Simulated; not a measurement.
# BiAgCs2Br6, PBE: a self-consistent calculation at fixed positions

Program: an electronic-structure code (development build), plane waves with its own PAW datasets. The cell is a slab in vacuum. It was generated, and needn't be a real material.

## Input

Lengths are in Å, energies in eV and positions fractional. Keys for the starting density, mixing and convergence are left out.

```yaml
crystal:
  lattice:
    - [7.934231, 0.0, 0.0]
    - [3.613502, 6.956495, 0.0]
    - [0.0, 0.0, 17.2731]
  atoms:
    - { symbol: Bi, position: [0.063832, 0.048529, 0.045514] }
    - { symbol: Ag, position: [0.718925, 0.678205, 0.235028] }
    - { symbol: Cs, position: [0.350734, 0.362574, 0.12698] }
    - { symbol: Cs, position: [0.039478, 0.9921, 0.331641] }
    - { symbol: Br, position: [0.557997, 0.531132, 0.343588] }
    - { symbol: Br, position: [0.080372, 0.478551, 0.32102] }
    - { symbol: Br, position: [0.905568, 0.813271, 0.126193] }
    - { symbol: Br, position: [0.377119, 0.86523, 0.131997] }
    - { symbol: Br, position: [0.875302, 0.380359, 0.131138] }
    - { symbol: Br, position: [0.574843, 0.981387, 0.347646] }
kpoints:
  mp_grid: { grid: [3, 3, 1], shift: [0.5, 0.0, 0.0] }
magnetization:
  spin_polarized: false
scf:
  occupations: { method: fermi_dirac }
  lower_state_search: "off"
hamiltonian:
  pseudopotentials: { kind: paw }
  xc: pbe
basis:
  ecutwfc: 420
```

## Result

- Free energy: -48035.2671 eV per cell, -4803.5267 eV per atom (its zero depends on the PAW datasets)
- Energy extrapolated to zero smearing: -48035.1565 eV per cell
- Valence electrons: 94
- k-points at the start of the run: 5
- Spin: not polarised

Electrons near each atom are the smooth valence density's integral over a sphere (radii in Å: Bi 1.40, Ag 1.40, Cs 1.40, Br 1.40). The spheres may overlap, only waves up to 11 Å⁻¹ are summed, and the values aren't ionic charges.

| Atom | Electrons |
|---|---|
| Bi 1 | 12.67 |
| Ag 2 | 17.82 |
| Cs 3 | 6.67 |
| Cs 4 | 6.67 |
| Br 5 | 5.94 |
| Br 6 | 5.97 |
| Br 7 | 5.99 |
| Br 8 | 6.03 |
| Br 9 | 6.03 |
| Br 10 | 5.95 |

Long-wave Fourier components of the smooth valence density, as its integral over the cell times exp(-iG·r), in electrons:

| h k l | d, Å | Re | Im |
|---|---|---|---|
| 0 0 1 | 17.273 | 20.6 | -69.0 |
| 0 0 2 | 8.637 | -20.2 | -13.8 |
| 1 0 0 | 7.041 | 10.3 | 10.1 |
| 0 1 0 | 6.957 | 3.02 | 13.9 |
| 1 1 0 | 6.740 | -6.35 | -18.2 |
| 1 0 1 | 6.520 | 25.9 | -7.28 |
| 1 0 -1 | 6.520 | -1.50 | -3.21 |
| 0 1 1 | 6.453 | 24.0 | 2.82 |
| 0 1 -1 | 6.453 | -7.60 | -7.80 |
| 1 1 1 | 6.279 | -6.75 | 4.55 |
| 1 1 -1 | 6.279 | 18.0 | -20.1 |
| 0 0 3 | 5.758 | 8.71 | -9.23 |
| 1 0 2 | 5.457 | 7.73 | -25.4 |
| 1 0 -2 | 5.457 | 12.0 | -12.0 |

This state isn't known to be the ground state.
